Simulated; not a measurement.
# TmSn3, PBE: a self-consistent calculation at fixed positions

Program: an electronic-structure code (development build), plane waves with its own PAW datasets. The cell is a known structure type with other elements put in, then strained and with its atoms displaced. It was generated, and needn't be a real material.

## Input

Lengths are in Å, energies in eV and positions fractional. Keys for the starting density, mixing and convergence are left out.

```yaml
crystal:
  lattice:
    - [4.587895, 0.00923, 0.074795]
    - [0.00923, 4.804674, 0.074468]
    - [0.074795, 0.074468, 4.693157]
  atoms:
    - { symbol: Tm, position: [0.964894, 0.995308, 0.998962] }
    - { symbol: Sn, position: [0.011115, 0.514795, 0.509629] }
    - { symbol: Sn, position: [0.499156, 0.982019, 0.483522] }
    - { symbol: Sn, position: [0.508607, 0.496393, 0.980186] }
kpoints:
  mp_grid: { grid: [4, 4, 4], shift: [0.0, 0.0, 0.0] }
magnetization:
  spin_polarized: false
scf:
  occupations: { method: cold, width: 0.0127 }
  lower_state_search: "off"
hamiltonian:
  pseudopotentials: { kind: paw }
  xc: pbe
basis:
  ecutwfc: 420
```

## Result

- Free energy: -30985.5327 eV per cell, -7746.3832 eV per atom (its zero depends on the PAW datasets)
- Energy extrapolated to zero smearing: -30985.5326 eV per cell
- Valence electrons: 65
- k-points at the start of the run: 36
- Spin: not polarised

Electrons near each atom are the smooth valence density's integral over a sphere (radii in Å: Tm 1.40, Sn 1.40). The spheres may overlap, only waves up to 11 Å⁻¹ are summed, and the values aren't ionic charges.

| Atom | Electrons |
|---|---|
| Tm 1 | 20.92 |
| Sn 2 | 12.22 |
| Sn 3 | 12.22 |
| Sn 4 | 12.22 |

Long-wave Fourier components of the smooth valence density, as its integral over the cell times exp(-iG·r), in electrons:

| h k l | d, Å | Re | Im |
|---|---|---|---|
| 0 1 0 | 4.803 | 8.30 | 2.58 |
| 0 0 1 | 4.690 | 8.30 | 1.00 |
| 1 0 0 | 4.586 | 7.80 | 3.97 |
| 0 1 1 | 3.409 | 8.05 | -4.02 |
| 1 0 1 | 3.333 | 7.41 | 5.28 |
| 1 1 0 | 3.322 | 7.44 | 4.27 |
| 1 -1 0 | 3.312 | 7.50 | 3.24 |
| 0 1 -1 | 3.304 | 7.81 | 0.92 |
| 1 0 -1 | 3.227 | 7.42 | 4.27 |
| 1 1 1 | 2.770 | 36.8 | 4.52 |
| 1 -1 1 | 2.707 | 36.7 | 2.96 |
| 1 -1 -1 | 2.703 | 36.3 | 0.31 |
| 1 1 -1 | 2.655 | 35.8 | 1.78 |
| 0 2 0 | 2.401 | 32.9 | 1.38 |

This state isn't known to be the ground state.
